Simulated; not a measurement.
# Al2LiPd, revPBE with spin-orbit coupling: a self-consistent calculation at fixed positions

Program: an electronic-structure code (development build), plane waves with its own PAW datasets. The cell is strained, with displaced atoms. It was generated, and needn't be a real material.

## Input

Lengths are in Å, energies in eV and positions fractional. Keys for the starting density, mixing and convergence are left out.

```yaml
crystal:
  lattice:
    - [0.06347, 2.910608, 3.070037]
    - [3.084074, 0.019291, 3.114216]
    - [3.112861, 2.983574, -0.009496]
  atoms:
    - { symbol: Al, position: [0.258027, 0.250312, 0.25856] }
    - { symbol: Al, position: [0.749024, 0.745774, 0.753481] }
    - { symbol: Li, position: [0.981952, 0.998731, 0.017979] }
    - { symbol: Pd, position: [0.505089, 0.506317, 0.498526] }
kpoints:
  mp_grid: { grid: [5, 5, 5], shift: [0.5, 0.5, 0.5] }
magnetization:
  noncollinear: true
  spin_orbit: true
scf:
  occupations: { method: fermi_dirac }
hamiltonian:
  pseudopotentials: { kind: paw_fr }
  xc: revpbe
basis:
  ecutwfc: 420
```

## Result

- Free energy: -8267.2760 eV per cell, -2066.8190 eV per atom (its zero depends on the PAW datasets)
- Energy extrapolated to zero smearing: -8267.2631 eV per cell
- Valence electrons: 27
- k-points at the start of the run: 63
- Spin: spinor wavefunctions, with every site's spin moment under 0.01 μB

Electrons near each atom are the smooth valence density's integral over a sphere (radii in Å: Al 1.40, Li 1.40, Pd 1.40). The spheres may overlap, only waves up to 11 Å⁻¹ are summed, and the values aren't ionic charges.

| Atom | Electrons |
|---|---|
| Al 1 | 2.21 |
| Al 2 | 2.21 |
| Li 3 | 3.17 |
| Pd 4 | 17.55 |

Long-wave Fourier components of the smooth valence density, as its integral over the cell times exp(-iG·r), in electrons:

| h k l | d, Å | Re | Im |
|---|---|---|---|
| 0 0 1 | 3.545 | -11.1 | -0.36 |
| 1 1 1 | 3.528 | -10.9 | 0.83 |
| 0 1 0 | 3.497 | -10.9 | 0.54 |
| 1 0 0 | 3.430 | -10.8 | 0.65 |
| 1 1 0 | 3.096 | 12.7 | -0.61 |
| 0 1 1 | 3.066 | 12.6 | -0.54 |
| 1 0 1 | 2.936 | 12.4 | -0.20 |
| 1 2 1 | 2.191 | 9.67 | -0.81 |
| 1 0 -1 | 2.166 | 9.52 | 0.01 |
| 1 1 2 | 2.154 | 9.45 | -0.58 |
| 0 1 -1 | 2.150 | 9.44 | -0.22 |
| 2 1 1 | 2.112 | 9.14 | -0.54 |
| 1 -1 0 | 2.088 | 9.05 | 0.22 |
| 1 2 0 | 1.866 | -5.08 | 0.91 |

This state isn't known to be the ground state.
